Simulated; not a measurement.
# Ag6As2Se6, r2SCAN: a self-consistent calculation at fixed positions

Program: an electronic-structure code (development build), plane waves with its own PAW datasets. The cell is a known structure type with other elements put in, then strained and with its atoms displaced. It was generated, and needn't be a real material.

## Input

Lengths are in Å, energies in eV and positions fractional. Keys for the starting density, mixing and convergence are left out.

```yaml
crystal:
  lattice:
    - [5.605254, 3.228927, 3.02207]
    - [-5.636792, 3.263558, 3.043453]
    - [0.014222, -6.52862, 3.071394]
  atoms:
    - { symbol: Ag, position: [0.454085, 0.273017, 0.945847] }
    - { symbol: Ag, position: [0.90676, 0.433883, 0.270167] }
    - { symbol: Ag, position: [0.250655, 0.903573, 0.468526] }
    - { symbol: Ag, position: [0.424526, 0.736272, 0.964507] }
    - { symbol: Ag, position: [0.772219, 0.972726, 0.402686] }
    - { symbol: Ag, position: [0.986462, 0.418627, 0.769201] }
    - { symbol: As, position: [0.96995, 0.968216, 0.969612] }
    - { symbol: As, position: [0.522779, 0.498068, 0.50204] }
    - { symbol: Se, position: [0.598432, 0.288395, 0.293593] }
    - { symbol: Se, position: [0.244851, 0.584828, 0.24936] }
    - { symbol: Se, position: [0.266432, 0.275705, 0.568731] }
    - { symbol: Se, position: [0.777767, 0.7722, 0.074891] }
    - { symbol: Se, position: [0.744944, 0.116472, 0.780701] }
    - { symbol: Se, position: [0.089243, 0.775507, 0.717701] }
kpoints:
  mp_grid: { grid: [3, 3, 3], shift: [0.0, 0.0, 0.5] }
magnetization:
  spin_polarized: false
scf:
  occupations: { method: fermi_dirac }
  lower_state_search: "off"
hamiltonian:
  pseudopotentials: { kind: paw }
  xc: r2scan
basis:
  ecutwfc: 500
```

## Result

- Free energy: -88221.2226 eV per cell, -6301.5159 eV per atom (its zero depends on the PAW datasets)
- Energy extrapolated to zero smearing: -88221.2218 eV per cell
- Valence electrons: 240
- k-points at the start of the run: 14
- Spin: not polarised

Electrons near each atom are the smooth valence density's integral over a sphere (radii in Å: Ag 1.40, As 1.40, Se 1.40). The spheres may overlap, only waves up to 11 Å⁻¹ are summed, and the values aren't ionic charges.

| Atom | Electrons |
|---|---|
| Ag 1 | 17.97 |
| Ag 2 | 18.20 |
| Ag 3 | 18.11 |
| Ag 4 | 18.01 |
| Ag 5 | 17.96 |
| Ag 6 | 18.02 |
| As 7 | 14.24 |
| As 8 | 14.21 |
| Se 9 | 15.55 |
| Se 10 | 15.10 |
| Se 11 | 15.08 |
| Se 12 | 15.42 |
| Se 13 | 15.06 |
| Se 14 | 15.08 |

Long-wave Fourier components of the smooth valence density, as its integral over the cell times exp(-iG·r), in electrons:

| h k l | d, Å | Re | Im |
|---|---|---|---|
| 0 0 1 | 6.701 | -2.58 | -1.50 |
| 0 1 0 | 6.672 | -7.08 | -2.07 |
| 1 0 0 | 6.633 | 3.45 | 3.00 |
| 0 1 -1 | 5.653 | -6.60 | -0.02 |
| 1 0 -1 | 5.623 | -17.6 | 2.39 |
| 1 -1 0 | 5.621 | -9.31 | 0.76 |
| 1 -1 1 | 4.309 | 5.66 | 11.1 |
| 1 -1 -1 | 4.303 | 5.86 | 9.62 |
| 1 1 -1 | 4.295 | -5.69 | 7.49 |
| 0 1 1 | 4.146 | 8.48 | 28.7 |
| 1 0 1 | 4.139 | 13.1 | 29.8 |
| 1 1 0 | 4.126 | 23.8 | 32.8 |
| 0 1 -2 | 3.437 | 24.0 | 8.48 |
| 1 0 -2 | 3.429 | -31.2 | -10.6 |

This state isn't known to be the ground state.
